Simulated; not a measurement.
# Lu4I4O4, r2SCAN: a self-consistent calculation at fixed positions

Program: an electronic-structure code (development build), plane waves with its own PAW datasets. The cell is strained, with displaced atoms. It was generated, and needn't be a real material.

## Input

Lengths are in Å, energies in eV and positions fractional. Keys for the starting density, mixing and convergence are left out.

```yaml
crystal:
  lattice:
    - [8.094491, 0.00062, -0.044923]
    - [0.00031, 3.951416, -0.040074]
    - [-0.053492, -0.095436, 9.240545]
  atoms:
    - { symbol: Lu, position: [0.362682, 0.743067, 0.399484] }
    - { symbol: Lu, position: [0.867644, 0.788497, 0.369824] }
    - { symbol: Lu, position: [0.134293, 0.265273, 0.60743] }
    - { symbol: Lu, position: [0.630212, 0.256874, 0.61577] }
    - { symbol: I, position: [0.129484, 0.321035, 0.171106] }
    - { symbol: I, position: [0.62934, 0.2619, 0.161496] }
    - { symbol: I, position: [0.356896, 0.792881, 0.820109] }
    - { symbol: I, position: [0.88265, 0.755964, 0.822015] }
    - { symbol: O, position: [0.378133, 0.191729, 0.505258] }
    - { symbol: O, position: [0.891336, 0.234857, 0.483365] }
    - { symbol: O, position: [0.130166, 0.746401, 0.458472] }
    - { symbol: O, position: [0.609195, 0.732715, 0.512643] }
kpoints:
  mp_grid: { grid: [3, 5, 2], shift: [0.5, 0.5, 0.5] }
magnetization:
  spin_polarized: false
scf:
  occupations: { method: fermi_dirac, width: 0.0165 }
  lower_state_search: "off"
hamiltonian:
  pseudopotentials: { kind: paw }
  xc: r2scan
basis:
  ecutwfc: 500
```

## Result

- Free energy: -91383.6362 eV per cell, -7615.3030 eV per atom (its zero depends on the PAW datasets)
- Energy extrapolated to zero smearing: -91383.6362 eV per cell
- Valence electrons: 192
- k-points at the start of the run: 15
- Spin: not polarised

Electrons near each atom are the smooth valence density's integral over a sphere (radii in Å: Lu 1.40, I 1.40, O 0.95). The spheres may overlap, only waves up to 11 Å⁻¹ are summed, and the values aren't ionic charges.

| Atom | Electrons |
|---|---|
| Lu 1 | 23.27 |
| Lu 2 | 22.86 |
| Lu 3 | 22.78 |
| Lu 4 | 22.83 |
| I 5 | 15.14 |
| I 6 | 15.12 |
| I 7 | 15.12 |
| I 8 | 15.11 |
| O 9 | 5.82 |
| O 10 | 5.76 |
| O 11 | 5.80 |
| O 12 | 5.77 |

Long-wave Fourier components of the smooth valence density, as its integral over the cell times exp(-iG·r), in electrons:

| h k l | d, Å | Re | Im |
|---|---|---|---|
| 0 0 1 | 9.239 | -64.7 | -1.09 |
| 1 0 0 | 8.094 | 1.75 | -3.59 |
| 1 0 -1 | 6.123 | 0.05 | 8.01 |
| 1 0 1 | 6.054 | 3.86 | -0.02 |
| 0 0 2 | 4.619 | 2.82 | -0.14 |
| 2 0 0 | 4.047 | -9.55 | -0.47 |
| 1 0 -2 | 4.032 | -8.51 | -12.5 |
| 1 0 2 | 3.993 | -3.12 | 1.46 |
| 0 1 0 | 3.951 | 0.25 | 0.69 |
| 2 0 -1 | 3.723 | -3.91 | -1.84 |
| 2 0 1 | 3.692 | 9.97 | -0.63 |
| 0 1 -1 | 3.660 | -12.5 | -4.57 |
| 0 1 1 | 3.606 | 5.73 | 3.49 |
| 1 -1 0 | 3.550 | -4.77 | 2.51 |

This state isn't known to be the ground state.
